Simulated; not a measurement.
# Ni2F4, PBE +U: a self-consistent calculation at fixed positions

Program: an electronic-structure code (development build), plane waves with its own PAW datasets. The cell is a known structure type with other elements put in, then strained and with its atoms displaced. It was generated, and needn't be a real material.

## Input

Lengths are in Å, energies in eV and positions fractional. Keys for the starting density, mixing and convergence are left out.

```yaml
crystal:
  lattice:
    - [4.41913, -0.039201, 0.007464]
    - [-0.038774, 4.4733, -0.007406]
    - [-0.365902, -0.002086, 3.340104]
  atoms:
    - { symbol: Ni, position: [0.998353, 0.007731, 0.009285], spin: 2.0 }
    - { symbol: Ni, position: [0.493171, 0.50373, 0.515837], spin: -2.0 }
    - { symbol: F, position: [0.291569, 0.302339, 0.035797] }
    - { symbol: F, position: [0.201848, 0.797897, 0.449317] }
    - { symbol: F, position: [0.695217, 0.700283, 0.954653] }
    - { symbol: F, position: [0.804315, 0.200955, 0.546081] }
kpoints:
  mp_grid: { grid: [4, 4, 5], shift: [0.5, 0.0, 0.5] }
magnetization:
  spin_polarized: true
scf:
  occupations: { method: fermi_dirac }
hamiltonian:
  pseudopotentials: { kind: paw }
  xc: pbe
  hubbard:
    projectors: all-electron-ortho-atomic
    sites: [{ species: Ni, l: d, u: 3.18, j: 0.91 }]
basis:
  ecutwfc: 420
```

## Result

- Free energy: -14911.1589 eV per cell, -2485.1931 eV per atom (its zero depends on the PAW datasets)
- Energy extrapolated to zero smearing: -14911.1589 eV per cell
- Valence electrons: 64
- k-points at the start of the run: 40
- Spin: collinear
- Total spin moment of the cell: about 0.0 μB

Electrons near each atom are the smooth valence density's integral over a sphere (radii in Å: Ni 1.38, F 0.96). The spheres may overlap, only waves up to 11 Å⁻¹ are summed, and the values aren't ionic charges. The spin moments are the program's own, from other spheres that don't overlap.

| Atom | Electrons | Spin moment, μB |
|---|---|---|
| Ni 1 | 17.95 | 1.63 |
| Ni 2 | 17.85 | -1.64 |
| F 3 | 6.78 | -0.02 |
| F 4 | 6.77 | 0.02 |
| F 5 | 6.78 | -0.03 |
| F 6 | 6.76 | 0.03 |

Long-wave Fourier components of the smooth valence density, as its integral over the cell times exp(-iG·r), in electrons:

| h k l | d, Å | Re | Im |
|---|---|---|---|
| 0 1 0 | 4.473 | -0.20 | -0.34 |
| 1 0 0 | 4.393 | 0.25 | -0.73 |
| 0 0 1 | 3.341 | 0.20 | 0.75 |
| 1 -1 0 | 3.162 | 29.4 | 2.48 |
| 1 1 0 | 3.107 | 29.2 | -0.73 |
| 1 0 -1 | 2.808 | 25.2 | 2.75 |
| 0 1 -1 | 2.681 | 18.8 | 1.18 |
| 0 1 1 | 2.672 | 19.6 | -3.03 |
| 1 0 1 | 2.532 | 13.6 | -1.63 |
| 1 -1 -1 | 2.388 | 18.2 | -0.73 |
| 1 1 -1 | 2.369 | -17.7 | -0.93 |
| 0 2 0 | 2.236 | 8.31 | -1.58 |
| 1 -1 1 | 2.215 | 13.8 | 1.03 |
| 2 0 0 | 2.197 | 8.32 | 0.87 |

This state isn't known to be the ground state.
